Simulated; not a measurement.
# OC, a composed functional: a self-consistent calculation at fixed positions

Program: an electronic-structure code (development build), plane waves with its own PAW datasets. The system is an isolated atom, molecule or cluster in a periodic box.

## Input

Lengths are in Å, energies in eV and positions fractional. Keys for the starting density, mixing and convergence are left out.

```yaml
crystal:
  lattice:
    - [8.640159, 0.0, 0.0]
    - [0.0, 8.367554, 0.0]
    - [0.0, 0.0, 8.269857]
  atoms:
    - { symbol: O, position: [0.557284907, 0.484413342, 0.541176674] }
    - { symbol: C, position: [0.442715093, 0.515586658, 0.458823326], spin: 2.0 }
kpoints:
  mp_grid: { grid: [1, 1, 1], shift: [0.0, 0.0, 0.0] }
magnetization:
  spin_polarized: true
scf:
  occupations: { method: fermi_dirac, width: 0.0655 }
hamiltonian:
  pseudopotentials: { kind: paw }
  xc: { exchange: rpw86, correlation: vwn5 }
basis:
  ecutwfc: 420
```

## Result

- Free energy: -839.3807 eV per cell, -419.6903 eV per atom (its zero depends on the PAW datasets)
- Energy extrapolated to zero smearing: -839.3807 eV per cell
- Valence electrons: 10
- k-points at the start of the run: 1
- Spin: collinear, with every site's spin moment under 0.01 μB

Electrons near each atom are the smooth valence density's integral over a sphere (radii in Å: O 0.95, C 1.06). The spheres may overlap, only waves up to 11 Å⁻¹ are summed, and the values aren't ionic charges.

| Atom | Electrons |
|---|---|
| O 1 | 5.80 |
| C 2 | 4.20 |

Long-wave Fourier components of the smooth valence density, as its integral over the cell times exp(-iG·r), in electrons:

| h k l | d, Å | Re | Im |
|---|---|---|---|
| 1 0 0 | 8.640 | -8.79 | 0.75 |
| 0 1 0 | 8.368 | -9.37 | -0.20 |
| 0 0 1 | 8.270 | -9.06 | 0.54 |
| 1 1 0 | 6.011 | 8.58 | -0.55 |
| 1 -1 0 | 6.011 | 7.91 | -0.95 |
| 1 0 1 | 5.974 | 7.11 | -1.27 |
| 1 0 -1 | 5.974 | 8.86 | -0.21 |
| 0 1 1 | 5.882 | 8.75 | -0.34 |
| 0 1 -1 | 5.882 | 8.26 | 0.74 |
| 1 1 1 | 4.862 | -7.20 | 1.07 |
| 1 1 -1 | 4.862 | -8.41 | 0.01 |
| 1 -1 1 | 4.862 | -6.17 | 1.46 |
| 1 -1 -1 | 4.862 | -8.23 | 0.41 |
| 2 0 0 | 4.320 | 5.89 | -1.45 |

This state isn't known to be the ground state.
